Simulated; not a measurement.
# LuClF, r2SCAN: a self-consistent calculation at fixed positions

Program: an electronic-structure code (development build), plane waves with its own PAW datasets. The system is an isolated atom, molecule or cluster in a periodic box.

## Input

Lengths are in Å, energies in eV and positions fractional. Keys for the starting density, mixing and convergence are left out.

```yaml
crystal:
  lattice:
    - [12.699341, 0.0, 0.0]
    - [0.0, 12.699341, 0.0]
    - [0.0, 0.0, 12.699341]
  atoms:
    - { symbol: Lu, position: [0.5, 0.5, 0.5] }
    - { symbol: Cl, position: [0.5, 0.5, 0.723658264] }
    - { symbol: F, position: [0.5, 0.5, 0.301445443] }
kpoints:
  mp_grid: { grid: [1, 1, 1], shift: [0.0, 0.0, 0.0] }
magnetization:
  spin_polarized: false
scf:
  occupations: { method: fermi_dirac }
  lower_state_search: "off"
hamiltonian:
  pseudopotentials: { kind: paw }
  xc: r2scan
total_charge: 1
basis:
  ecutwfc: 500
```

## Result

- Free energy: -16630.5920 eV per cell, -5543.5307 eV per atom (its zero depends on the PAW datasets)
- Energy extrapolated to zero smearing: -16630.5920 eV per cell
- Valence electrons: 38
- k-points at the start of the run: 1
- Spin: not polarised

Electrons near each atom are the smooth valence density's integral over a sphere (radii in Å: Lu 1.40, Cl 1.28, F 0.96). The spheres may overlap, only waves up to 11 Å⁻¹ are summed, and the values aren't ionic charges.

| Atom | Electrons |
|---|---|
| Lu 1 | 22.27 |
| Cl 2 | 6.04 |
| F 3 | 6.57 |

Long-wave Fourier components of the smooth valence density, as its integral over the cell times exp(-iG·r), in electrons:

| h k l | d, Å | Re | Im |
|---|---|---|---|
| 0 0 1 | 12.699 | -26.3 | 0.00 |
| 0 1 0 | 12.699 | -37.1 | 0.00 |
| 1 0 0 | 12.699 | -37.1 | 0.00 |
| 0 1 1 | 8.980 | 25.8 | 0.17 |
| 0 1 -1 | 8.980 | 25.8 | -0.17 |
| 1 0 1 | 8.980 | 25.8 | 0.17 |
| 1 0 -1 | 8.980 | 25.8 | -0.17 |
| 1 1 0 | 8.980 | 36.3 | 0.00 |
| 1 -1 0 | 8.980 | 36.3 | 0.00 |
| 1 1 1 | 7.332 | -25.4 | -0.33 |
| 1 1 -1 | 7.332 | -25.4 | 0.33 |
| 1 -1 1 | 7.332 | -25.4 | -0.33 |
| 1 -1 -1 | 7.332 | -25.4 | 0.33 |
| 0 0 2 | 6.350 | 9.88 | 1.93 |

This state isn't known to be the ground state.
